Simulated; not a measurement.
# Ga3Mg3La3, r2SCAN: a self-consistent calculation at fixed positions

Program: an electronic-structure code (development build), plane waves with its own PAW datasets. The cell is a slab in vacuum. It was generated, and needn't be a real material.

## Input

Lengths are in Å, energies in eV and positions fractional. Keys for the starting density, mixing and convergence are left out.

```yaml
crystal:
  lattice:
    - [8.095262, 0.0, 0.0]
    - [-4.139073, 6.538961, 0.0]
    - [0.0, 0.0, 19.50341492]
  atoms:
    - { symbol: Ga, position: [0.333557, 0.637142, 0.43582111] }
    - { symbol: Ga, position: [0.678689, 0.340911, 0.44166883] }
    - { symbol: Ga, position: [0.99794, 0.014259, 0.56417889] }
    - { symbol: Mg, position: [0.235584, 0.976806, 0.44792683] }
    - { symbol: Mg, position: [0.775684, 0.754706, 0.43937949] }
    - { symbol: Mg, position: [0.000731, 0.257811, 0.43730515] }
    - { symbol: La, position: [0.534716, 0.009656, 0.56031264] }
    - { symbol: La, position: [0.403146, 0.433337, 0.5598451] }
    - { symbol: La, position: [0.985149, 0.600247, 0.56147926] }
kpoints:
  mp_grid: { grid: [3, 3, 1], shift: [0.5, 0.5, 0.0] }
magnetization:
  spin_polarized: false
scf:
  occupations: { method: methfessel_paxton, width: 0.1303 }
  lower_state_search: "off"
hamiltonian:
  pseudopotentials: { kind: paw }
  xc: r2scan
efield:
  axis: 3
  dipole_correction: true
basis:
  ecutwfc: 500
```

## Result

- Free energy: -35940.6321 eV per cell, -3993.4036 eV per atom (its zero depends on the PAW datasets)
- Energy extrapolated to zero smearing: -35940.6285 eV per cell
- Valence electrons: 102
- k-points at the start of the run: 5
- Spin: not polarised

Electrons near each atom are the smooth valence density's integral over a sphere (radii in Å: Ga 1.40, Mg 1.40, La 1.40). The spheres may overlap, only waves up to 11 Å⁻¹ are summed, and the values aren't ionic charges.

| Atom | Electrons |
|---|---|
| Ga 1 | 11.80 |
| Ga 2 | 11.80 |
| Ga 3 | 11.82 |
| Mg 4 | 8.79 |
| Mg 5 | 8.75 |
| Mg 6 | 8.76 |
| La 7 | 8.14 |
| La 8 | 8.14 |
| La 9 | 8.15 |

Long-wave Fourier components of the smooth valence density, as the integral over the cell of the density times exp(-iG·r), in electrons:

| h k l | d, Å | Re | Im |
|---|---|---|---|
| 0 0 1 | 19.503 | -93.1 | -3.42 |
| 0 0 2 | 9.752 | 69.2 | 7.32 |
| 1 -1 0 | 6.926 | 3.24 | -1.64 |
| 1 0 0 | 6.840 | 5.21 | -1.85 |
| 0 1 0 | 6.539 | 0.29 | 0.29 |
| 1 -1 1 | 6.527 | -1.53 | 5.00 |
| 1 -1 -1 | 6.527 | -4.41 | -1.34 |
| 0 0 3 | 6.501 | -37.2 | -11.4 |
| 1 0 1 | 6.455 | -3.79 | 4.05 |
| 1 0 -1 | 6.455 | -5.69 | -0.66 |
| 0 1 1 | 6.200 | -0.14 | 4.92 |
| 0 1 -1 | 6.200 | -0.74 | -5.32 |
| 1 -1 2 | 5.647 | -0.12 | -8.12 |
| 1 -1 -2 | 5.647 | 4.46 | 3.43 |

This state isn't known to be the ground state.
